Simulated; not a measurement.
# Np2, PBE +U with spin-orbit coupling: a self-consistent calculation at fixed positions

Program: an electronic-structure code (development build), plane waves with its own PAW datasets. The cell is a known structure type with other elements put in, at an estimated volume. It was generated, and needn't be a real material.

## Input

Lengths are in Å, energies in eV and positions fractional. Keys for the starting density, mixing and convergence are left out.

```yaml
crystal:
  lattice:
    - [1.720969, 2.980804, 0.0]
    - [-1.720969, 2.980804, 0.0]
    - [0.0, 0.0, 5.417552]
  atoms:
    - { symbol: Np, position: [0.3333, 0.3334, 0.25] }
    - { symbol: Np, position: [0.6666, 0.6667, 0.75] }
kpoints:
  mp_grid: { grid: [6, 6, 4], shift: [0.0, 0.0, 0.5] }
magnetization:
  noncollinear: true
  spin_orbit: true
scf:
  occupations: { method: fermi_dirac }
hamiltonian:
  pseudopotentials: { kind: paw_fr }
  xc: pbe
  hubbard:
    projectors: all-electron-ortho-atomic
    sites: [{ species: Np, l: f, u_eff: 3.53 }]
basis:
  ecutwfc: 420
```

## Result

- Free energy: -29305.3622 eV per cell, -14652.6811 eV per atom (its zero depends on the PAW datasets)
- Energy extrapolated to zero smearing: -29305.3206 eV per cell
- Valence electrons: 30
- k-points at the start of the run: 72 (the crystal's symmetry wasn't imposed)
- Spin: spinor wavefunctions, with every site's spin moment under 0.01 μB

Electrons near each atom are the smooth valence density's integral over a sphere (radii in Å: Np 1.40). The spheres may overlap, only waves up to 11 Å⁻¹ are summed, and the values aren't ionic charges.

| Atom | Electrons |
|---|---|
| Np 1 | 12.17 |
| Np 2 | 12.17 |

Eigenvalues of the Hubbard occupation matrices (spin and orbital together):

- Np 1 5f: 0.01 0.01 0.02 0.02 0.02 0.02 0.02 0.02 0.03 0.03 0.92 0.92 0.94 0.94
- Np 2 5f: 0.01 0.01 0.02 0.02 0.02 0.02 0.02 0.02 0.03 0.03 0.92 0.92 0.94 0.94

Long-wave Fourier components of the smooth valence density, as the integral over the cell of the density times exp(-iG·r), in electrons:

| h k l | d, Å | Re | Im |
|---|---|---|---|
| 1 0 0 | 2.981 | -6.44 | 0.01 |
| 0 1 0 | 2.981 | -6.44 | -0.01 |
| 1 1 0 | 2.981 | -6.44 | 0.00 |
| 0 0 2 | 2.709 | -11.1 | 0.00 |
| 1 0 1 | 2.612 | -9.00 | -0.01 |
| 1 0 -1 | 2.612 | 9.00 | 0.01 |
| 0 1 1 | 2.612 | -9.00 | 0.01 |
| 0 1 -1 | 2.612 | 9.00 | -0.01 |
| 1 1 1 | 2.612 | 9.00 | 0.00 |
| 1 1 -1 | 2.612 | -9.00 | 0.00 |
| 0 1 2 | 2.005 | 2.96 | 0.01 |
| 0 1 -2 | 2.005 | 2.96 | 0.01 |
| 1 0 2 | 2.005 | 2.96 | -0.01 |
| 1 0 -2 | 2.005 | 2.96 | -0.01 |

This state isn't known to be the ground state. An open f shell has many self-consistent states, and a run often ends in a higher one.
